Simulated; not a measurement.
# W4La2, PBE: a self-consistent calculation at fixed positions

Program: an electronic-structure code (development build), plane waves with its own PAW datasets. The cell is a known structure type with other elements put in, at an estimated volume. It was generated, and needn't be a real material.

## Input

Lengths are in Å, energies in eV and positions fractional. Keys for the starting density, mixing and convergence are left out.

```yaml
crystal:
  lattice:
    - [0.0, 4.182235, 4.182235]
    - [4.182235, 0.0, 4.182235]
    - [4.182235, 4.182235, 0.0]
  atoms:
    - { symbol: W, position: [0.625, 0.625, 0.625] }
    - { symbol: W, position: [0.125, 0.625, 0.625] }
    - { symbol: W, position: [0.625, 0.625, 0.125] }
    - { symbol: W, position: [0.625, 0.125, 0.625] }
    - { symbol: La, position: [0.0, 0.0, 0.0] }
    - { symbol: La, position: [0.25, 0.25, 0.25] }
kpoints:
  mp_grid: { grid: [4, 4, 4], shift: [0.0, 0.0, 0.0] }
magnetization:
  spin_polarized: false
scf:
  occupations: { method: fermi_dirac, width: 0.0577 }
  lower_state_search: "off"
hamiltonian:
  pseudopotentials: { kind: paw }
  xc: pbe
basis:
  ecutwfc: 420
```

## Result

- Free energy: -54036.1246 eV per cell, -9006.0208 eV per atom (its zero depends on the PAW datasets)
- Energy extrapolated to zero smearing: -54036.0905 eV per cell
- Valence electrons: 78
- k-points at the start of the run: 8
- Spin: not polarised

Electrons near each atom are the smooth valence density's integral over a sphere (radii in Å: W 1.40, La 1.40). The spheres may overlap, only waves up to 11 Å⁻¹ are summed, and the values aren't ionic charges.

| Atom | Electrons |
|---|---|
| W 1 | 12.17 |
| W 2 | 12.17 |
| W 3 | 12.17 |
| W 4 | 12.17 |
| La 5 | 8.25 |
| La 6 | 8.25 |

Long-wave Fourier components of the smooth valence density, as its integral over the cell times exp(-iG·r), in electrons:

| h k l | d, Å | Re | Im |
|---|---|---|---|
| 0 0 1 | 4.829 | -7.99 | 7.99 |
| 0 1 0 | 4.829 | -7.99 | 7.99 |
| 1 0 0 | 4.829 | -7.99 | 7.99 |
| 1 1 1 | 4.829 | -7.99 | -7.99 |
| 0 1 -1 | 2.957 | 7.76 | 0.00 |
| 1 0 -1 | 2.957 | 7.76 | 0.00 |
| 1 1 2 | 2.957 | 7.76 | 0.00 |
| 1 -1 0 | 2.957 | 7.76 | 0.00 |
| 1 2 1 | 2.957 | 7.76 | 0.00 |
| 2 1 1 | 2.957 | 7.76 | 0.00 |
| 0 1 2 | 2.522 | 11.0 | 11.0 |
| 0 2 1 | 2.522 | 11.0 | 11.0 |
| 1 0 2 | 2.522 | 11.0 | 11.0 |
| 1 1 -1 | 2.522 | 11.0 | -11.0 |

This state isn't known to be the ground state.
